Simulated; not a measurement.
# Ni2Cl2O6, LDA +U: a self-consistent calculation at fixed positions

Program: an electronic-structure code (development build), plane waves with its own PAW datasets. The cell is a known structure type with other elements put in, at an estimated volume. It was generated, and needn't be a real material.

## Input

Lengths are in Å, energies in eV and positions fractional. Keys for the starting density, mixing and convergence are left out.

```yaml
crystal:
  lattice:
    - [5.19568731, 0.0, 0.0]
    - [-2.59784316, 4.49959795, 0.0]
    - [-2.59784316, 1.49986202, 5.533643]
  atoms:
    - { symbol: Ni, position: [0.0, 0.0, 0.0], spin: 2.0 }
    - { symbol: Ni, position: [0.5, 0.5, 0.5], spin: -2.0 }
    - { symbol: Cl, position: [0.25, 0.75, 0.75], spin: 0.0 }
    - { symbol: Cl, position: [0.75, 0.25, 0.25], spin: 0.0 }
    - { symbol: O, position: [0.9701, 0.4701, 0.75], spin: 0.0 }
    - { symbol: O, position: [0.5299, 0.75, 0.75], spin: 0.0 }
    - { symbol: O, position: [0.25, 0.0299, 0.75], spin: 0.0 }
    - { symbol: O, position: [0.0299, 0.5299, 0.25], spin: 0.0 }
    - { symbol: O, position: [0.4701, 0.25, 0.25], spin: 0.0 }
    - { symbol: O, position: [0.75, 0.9701, 0.25], spin: 0.0 }
kpoints:
  mp_grid: { grid: [4, 4, 3], shift: [0.5, 0.5, 0.5] }
magnetization:
  spin_polarized: true
scf:
  occupations: { method: fermi_dirac, width: 0.0144 }
hamiltonian:
  pseudopotentials: { kind: paw }
  xc: lda
  hubbard:
    projectors: all-electron-ortho-atomic
    sites: [{ species: Ni, l: d, u_eff: 4.34 }]
basis:
  ecutwfc: 420
```

## Result

- Free energy: -16940.3912 eV per cell, -1694.0391 eV per atom (its zero depends on the PAW datasets)
- Energy extrapolated to zero smearing: -16940.3897 eV per cell
- Valence electrons: 86
- k-points at the start of the run: 24
- Spin: collinear
- Total spin moment of the cell: about 0.0 μB

Electrons near each atom are the smooth valence density's integral over a sphere (radii in Å: Ni 1.38, Cl 1.28, O 0.95). The spheres may overlap, only waves up to 11 Å⁻¹ are summed, and the values aren't ionic charges. The spin moments are the program's own, from other spheres that don't overlap.

| Atom | Electrons | Spin moment, μB |
|---|---|---|
| Ni 1 | 16.98 | 1.04 |
| Ni 2 | 16.98 | -1.04 |
| Cl 3 | 9.54 | 0.00 |
| Cl 4 | 9.54 | 0.00 |
| O 5 | 5.87 | 0.00 |
| O 6 | 5.88 | 0.01 |
| O 7 | 5.88 | -0.01 |
| O 8 | 5.87 | 0.00 |
| O 9 | 5.88 | 0.01 |
| O 10 | 5.88 | -0.01 |

Long-wave Fourier components of the smooth valence density, as its integral over the cell times exp(-iG·r), in electrons:

| h k l | d, Å | Re | Im |
|---|---|---|---|
| 0 1 1 | 3.956 | 15.2 | 0.00 |
| 1 -1 0 | 3.956 | 15.1 | 0.00 |
| 1 0 -1 | 3.956 | 15.2 | 0.00 |
| 0 1 -1 | 3.051 | 39.2 | 0.00 |
| 1 0 1 | 3.051 | 39.2 | 0.00 |
| 1 -1 -2 | 3.051 | 39.4 | 0.00 |
| 0 0 2 | 2.767 | -3.87 | 0.00 |
| 0 1 2 | 2.672 | -0.05 | 0.00 |
| 1 0 -2 | 2.672 | 0.05 | 0.00 |
| 1 1 0 | 2.598 | 20.1 | 0.00 |
| 1 -2 -1 | 2.598 | 20.2 | 0.00 |
| 2 -1 -1 | 2.598 | 20.2 | 0.00 |
| 1 1 -1 | 2.352 | -16.8 | 0.00 |
| 1 -2 0 | 2.352 | 16.8 | 0.00 |

This state isn't known to be the ground state.
